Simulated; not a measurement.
# YTe, r2SCAN: a self-consistent calculation at fixed positions

Program: an electronic-structure code (development build), plane waves with its own PAW datasets. The cell is a known structure type with other elements put in, then strained and with its atoms displaced. It was generated, and needn't be a real material.

## Input

Lengths are in Å, energies in eV and positions fractional. Keys for the starting density, mixing and convergence are left out.

```yaml
crystal:
  lattice:
    - [-0.017493, 3.194615, 3.222929]
    - [3.202632, -0.003101, 3.208537]
    - [3.187746, 3.165337, 0.011785]
  atoms:
    - { symbol: "Y", position: [0.94188, 0.999096, 0.038444] }
    - { symbol: Te, position: [0.510811, 0.504227, 0.475553] }
kpoints:
  mp_grid: { grid: [5, 5, 5], shift: [0.0, 0.0, 0.0] }
magnetization:
  spin_polarized: false
scf:
  occupations: { method: cold, width: 0.0125 }
  lower_state_search: "off"
hamiltonian:
  pseudopotentials: { kind: paw }
  xc: r2scan
basis:
  ecutwfc: 500
```

## Result

- Free energy: -10857.3276 eV per cell, -5428.6638 eV per atom (its zero depends on the PAW datasets)
- Energy extrapolated to zero smearing: -10857.3276 eV per cell
- Valence electrons: 27
- k-points at the start of the run: 63
- Spin: not polarised

Electrons near each atom are the smooth valence density's integral over a sphere (radii in Å: Y 1.40, Te 1.40). The spheres may overlap, only waves up to 11 Å⁻¹ are summed, and the values aren't ionic charges.

| Atom | Electrons |
|---|---|
| Y 1 | 8.78 |
| Te 2 | 14.25 |

Long-wave Fourier components of the smooth valence density, as its integral over the cell times exp(-iG·r), in electrons:

| h k l | d, Å | Re | Im |
|---|---|---|---|
| 1 0 0 | 3.717 | -5.10 | 3.10 |
| 0 1 0 | 3.695 | -4.69 | 0.34 |
| 1 1 1 | 3.690 | -4.73 | 0.18 |
| 0 0 1 | 3.671 | -4.73 | -3.26 |
| 1 1 0 | 3.210 | 15.1 | 1.10 |
| 0 1 1 | 3.204 | 15.3 | -0.07 |
| 1 0 1 | 3.181 | 15.3 | 1.53 |
| 1 -1 0 | 2.269 | 10.4 | 0.97 |
| 2 1 1 | 2.269 | 10.2 | 1.64 |
| 1 0 -1 | 2.268 | 9.78 | 0.50 |
| 1 2 1 | 2.267 | 10.5 | 0.71 |
| 0 1 -1 | 2.250 | 10.2 | -0.38 |
| 1 1 2 | 2.246 | 10.3 | 1.07 |
| 2 1 0 | 1.940 | -3.57 | 2.72 |

This state isn't known to be the ground state.
